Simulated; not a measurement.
# NiF3Tl, PBE +U: a self-consistent calculation at fixed positions

Program: an electronic-structure code (development build), plane waves with its own PAW datasets. The cell is a known structure type with other elements put in, at an estimated volume. It was generated, and needn't be a real material.

## Input

Lengths are in Å, energies in eV and positions fractional. Keys for the starting density, mixing and convergence are left out.

```yaml
crystal:
  lattice:
    - [4.02800969, 0.0, 0.0]
    - [0.0, 4.02800969, 0.0]
    - [0.0, 0.0, 4.02800969]
  atoms:
    - { symbol: Ni, position: [0.0, 0.0, 0.0], spin: 2.0 }
    - { symbol: F, position: [0.5, 0.0, 0.0] }
    - { symbol: F, position: [0.0, 0.5, 0.0] }
    - { symbol: F, position: [0.0, 0.0, 0.5] }
    - { symbol: Tl, position: [0.5, 0.5, 0.5] }
kpoints:
  mp_grid: { grid: [5, 5, 5], shift: [0.0, 0.0, 0.0] }
magnetization:
  spin_polarized: true
scf:
  occupations: { method: gaussian, width: 0.0691 }
hamiltonian:
  pseudopotentials: { kind: paw }
  xc: pbe
  hubbard:
    projectors: all-electron-ortho-atomic
    sites: [{ species: Ni, l: d, u_eff: 5.31 }]
basis:
  ecutwfc: 420
```

## Result

- Free energy: -19708.3931 eV per cell, -3941.6786 eV per atom (its zero depends on the PAW datasets)
- Energy extrapolated to zero smearing: -19708.3931 eV per cell
- Valence electrons: 52
- k-points at the start of the run: 10
- Spin: collinear
- Total spin moment of the cell: about 2.0 μB

Electrons near each atom are the smooth valence density's integral over a sphere (radii in Å: Ni 1.38, F 0.96, Tl 1.40). The spheres may overlap, only waves up to 11 Å⁻¹ are summed, and the values aren't ionic charges. The spin moments are the program's own, from other spheres that don't overlap.

| Atom | Electrons | Spin moment, μB |
|---|---|---|
| Ni 1 | 17.50 | 1.76 |
| F 2 | 6.74 | 0.05 |
| F 3 | 6.74 | 0.05 |
| F 4 | 6.74 | 0.05 |
| Tl 5 | 11.11 | 0.00 |

Eigenvalues of the Hubbard occupation matrices (spin up; spin down):

- Ni 1 3d: 1.00 1.00 1.00 1.00 1.00; 0.10 0.10 1.00 1.00 1.00

Long-wave Fourier components of the smooth valence density, as its integral over the cell times exp(-iG·r), in electrons:

| h k l | d, Å | Re | Im |
|---|---|---|---|
| 0 0 1 | 4.028 | 12.2 | 0.00 |
| 0 1 0 | 4.028 | 12.2 | 0.00 |
| 1 0 0 | 4.028 | 12.2 | 0.00 |
| 0 1 1 | 2.848 | 14.3 | 0.00 |
| 0 1 -1 | 2.848 | 14.3 | 0.00 |
| 1 0 1 | 2.848 | 14.3 | 0.00 |
| 1 0 -1 | 2.848 | 14.3 | 0.00 |
| 1 1 0 | 2.848 | 14.3 | 0.00 |
| 1 -1 0 | 2.848 | 14.3 | 0.00 |
| 1 1 1 | 2.326 | -7.19 | 0.00 |
| 1 1 -1 | 2.326 | -7.19 | 0.00 |
| 1 -1 1 | 2.326 | -7.19 | 0.00 |
| 1 -1 -1 | 2.326 | -7.19 | 0.00 |
| 0 0 2 | 2.014 | 26.5 | 0.00 |

This state isn't known to be the ground state.
